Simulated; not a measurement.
# V4Na4O8, PBE +U: a self-consistent calculation at fixed positions

Program: an electronic-structure code (development build), plane waves with its own PAW datasets. The cell is a known structure type with other elements put in, at an estimated volume. It was generated, and needn't be a real material.

## Input

Lengths are in Å, energies in eV and positions fractional. Keys for the starting density, mixing and convergence are left out.

```yaml
crystal:
  lattice:
    - [5.697089, 0.0, 0.0]
    - [0.0, 7.167564, 0.0]
    - [0.0, 0.0, 5.400784]
  atoms:
    - { symbol: V, position: [0.075, 0.128, 0.0], spin: 2.0 }
    - { symbol: V, position: [0.925, 0.872, 0.5], spin: 2.0 }
    - { symbol: V, position: [0.425, 0.628, 0.5], spin: 2.0 }
    - { symbol: V, position: [0.575, 0.372, 0.0], spin: 2.0 }
    - { symbol: Na, position: [0.4, 0.135, 0.5] }
    - { symbol: Na, position: [0.6, 0.865, 0.0] }
    - { symbol: Na, position: [0.1, 0.635, 0.0] }
    - { symbol: Na, position: [0.9, 0.365, 0.5] }
    - { symbol: O, position: [0.05, 0.1, 0.33] }
    - { symbol: O, position: [0.95, 0.9, 0.83] }
    - { symbol: O, position: [0.45, 0.6, 0.83] }
    - { symbol: O, position: [0.55, 0.4, 0.33] }
    - { symbol: O, position: [0.38, 0.125, 0.9] }
    - { symbol: O, position: [0.62, 0.875, 0.4] }
    - { symbol: O, position: [0.12, 0.625, 0.4] }
    - { symbol: O, position: [0.88, 0.375, 0.9] }
kpoints:
  mp_grid: { grid: [3, 3, 4], shift: [0.0, 0.0, 0.0] }
magnetization:
  spin_polarized: true
scf:
  occupations: { method: fermi_dirac }
hamiltonian:
  pseudopotentials: { kind: paw }
  xc: pbe
  hubbard:
    projectors: all-electron-ortho-atomic
    sites: [{ species: V, l: d, u_eff: 5.88 }]
basis:
  ecutwfc: 420
```

## Result

- Free energy: -22130.1399 eV per cell, -1383.1337 eV per atom (its zero depends on the PAW datasets)
- Energy extrapolated to zero smearing: -22130.1399 eV per cell
- Valence electrons: 136
- k-points at the start of the run: 12
- Spin: collinear
- Total spin moment of the cell: about 8.0 μB

Electrons near each atom are the smooth valence density's integral over a sphere (radii in Å: V 1.40, Na 1.40, O 0.95). The spheres may overlap, only waves up to 11 Å⁻¹ are summed, and the values aren't ionic charges. The spin moments are the program's own, from other spheres that don't overlap.

| Atom | Electrons | Spin moment, μB |
|---|---|---|
| V 1 | 12.89 | 1.44 |
| V 2 | 12.89 | 1.44 |
| V 3 | 12.89 | 1.44 |
| V 4 | 12.89 | 1.44 |
| Na 5 | 8.59 | 0.00 |
| Na 6 | 8.59 | 0.00 |
| Na 7 | 8.59 | 0.00 |
| Na 8 | 8.59 | 0.00 |
| O 9 | 5.79 | -0.02 |
| O 10 | 5.79 | -0.02 |
| O 11 | 5.79 | -0.02 |
| O 12 | 5.79 | -0.02 |
| O 13 | 5.73 | -0.03 |
| O 14 | 5.73 | -0.03 |
| O 15 | 5.73 | -0.03 |
| O 16 | 5.73 | -0.03 |

Long-wave Fourier components of the smooth valence density, as the integral over the cell of the density times exp(-iG·r), in electrons:

| h k l | d, Å | Re | Im |
|---|---|---|---|
| 1 1 0 | 4.460 | 14.2 | 0.00 |
| 1 -1 0 | 4.460 | 14.2 | 0.00 |
| 0 1 1 | 4.313 | -2.19 | -12.4 |
| 0 1 -1 | 4.313 | 2.19 | -12.4 |
| 0 2 0 | 3.584 | 1.40 | 0.00 |
| 1 1 1 | 3.439 | 1.28 | -5.71 |
| 1 1 -1 | 3.439 | -1.28 | -5.71 |
| 1 -1 1 | 3.439 | 1.28 | -5.71 |
| 1 -1 -1 | 3.439 | -1.28 | -5.71 |
| 1 2 0 | 3.034 | -49.0 | 0.00 |
| 1 -2 0 | 3.034 | 49.0 | 0.00 |
| 2 0 0 | 2.849 | 42.3 | 0.00 |
| 0 0 2 | 2.700 | 52.1 | 30.9 |
| 2 1 0 | 2.647 | 6.73 | 0.00 |

This state isn't known to be the ground state.
